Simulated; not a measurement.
# Cs2YCl6Na, a composed functional: a self-consistent calculation at fixed positions

Program: an electronic-structure code (development build), plane waves with its own PAW datasets. The cell is disordered. It was generated, and needn't be a real material.

## Input

Lengths are in Å, energies in eV and positions fractional. Keys for the starting density, mixing and convergence are left out.

```yaml
crystal:
  lattice:
    - [7.69174, 0.275261, 0.070013]
    - [-0.341994, 7.266996, 0.337025]
    - [-0.597635, 1.409761, 5.937985]
  atoms:
    - { symbol: Cs, position: [0.767172, 0.870376, 0.370517] }
    - { symbol: Cs, position: [0.410078, 0.66061, 0.912122] }
    - { symbol: "Y", position: [0.59611, 0.330669, 0.551984] }
    - { symbol: Cl, position: [0.107168, 0.233938, 0.438282] }
    - { symbol: Cl, position: [0.980713, 0.784191, 0.902739] }
    - { symbol: Cl, position: [0.149354, 0.130492, 0.872755] }
    - { symbol: Cl, position: [0.356083, 0.022747, 0.415383] }
    - { symbol: Cl, position: [0.4562, 0.174095, 0.025181] }
    - { symbol: Cl, position: [0.021305, 0.475983, 0.632833] }
    - { symbol: Na, position: [0.849588, 0.394232, 0.057054] }
kpoints:
  mp_grid: { grid: [3, 3, 3], shift: [0.5, 0.0, 0.0] }
magnetization:
  spin_polarized: false
scf:
  occupations: { method: fermi_dirac, width: 0.0653 }
  lower_state_search: "off"
hamiltonian:
  pseudopotentials: { kind: paw }
  xc: { exchange: r2scan, correlation: pbesol }
basis:
  ecutwfc: 500
```

## Result

- Free energy: -23274.4141 eV per cell, -2327.4414 eV per atom (its zero depends on the PAW datasets)
- Energy extrapolated to zero smearing: -23274.3476 eV per cell
- Valence electrons: 80
- k-points at the start of the run: 14
- Spin: not polarised

Electrons near each atom are the smooth valence density's integral over a sphere (radii in Å: Cs 1.40, Y 1.40, Cl 1.28, Na 1.40). The spheres may overlap, only waves up to 11 Å⁻¹ are summed, and the values aren't ionic charges.

| Atom | Electrons |
|---|---|
| Cs 1 | 6.70 |
| Cs 2 | 6.68 |
| Y 3 | 8.56 |
| Cl 4 | 6.17 |
| Cl 5 | 6.19 |
| Cl 6 | 6.22 |
| Cl 7 | 6.23 |
| Cl 8 | 6.20 |
| Cl 9 | 6.18 |
| Na 10 | 8.18 |

Long-wave Fourier components of the smooth valence density, as its integral over the cell times exp(-iG·r), in electrons:

| h k l | d, Å | Re | Im |
|---|---|---|---|
| 1 0 0 | 7.671 | 3.46 | -0.71 |
| 0 1 0 | 6.994 | -0.49 | -13.7 |
| 0 0 1 | 5.870 | 0.98 | 4.49 |
| 0 1 1 | 5.279 | -4.89 | -1.43 |
| 1 1 0 | 5.200 | -8.41 | -6.73 |
| 1 -1 0 | 5.138 | -1.54 | -11.4 |
| 1 0 -1 | 4.854 | -3.39 | -5.23 |
| 1 0 1 | 4.491 | 8.57 | 2.72 |
| 1 -1 -1 | 4.483 | -4.45 | -3.42 |
| 1 1 1 | 4.226 | 3.90 | 2.90 |
| 0 1 -1 | 3.982 | -0.87 | 10.8 |
| 2 0 0 | 3.836 | 9.60 | 3.54 |
| 1 1 -1 | 3.627 | 6.73 | -7.75 |
| 0 2 0 | 3.497 | -6.02 | 5.43 |

This state isn't known to be the ground state.
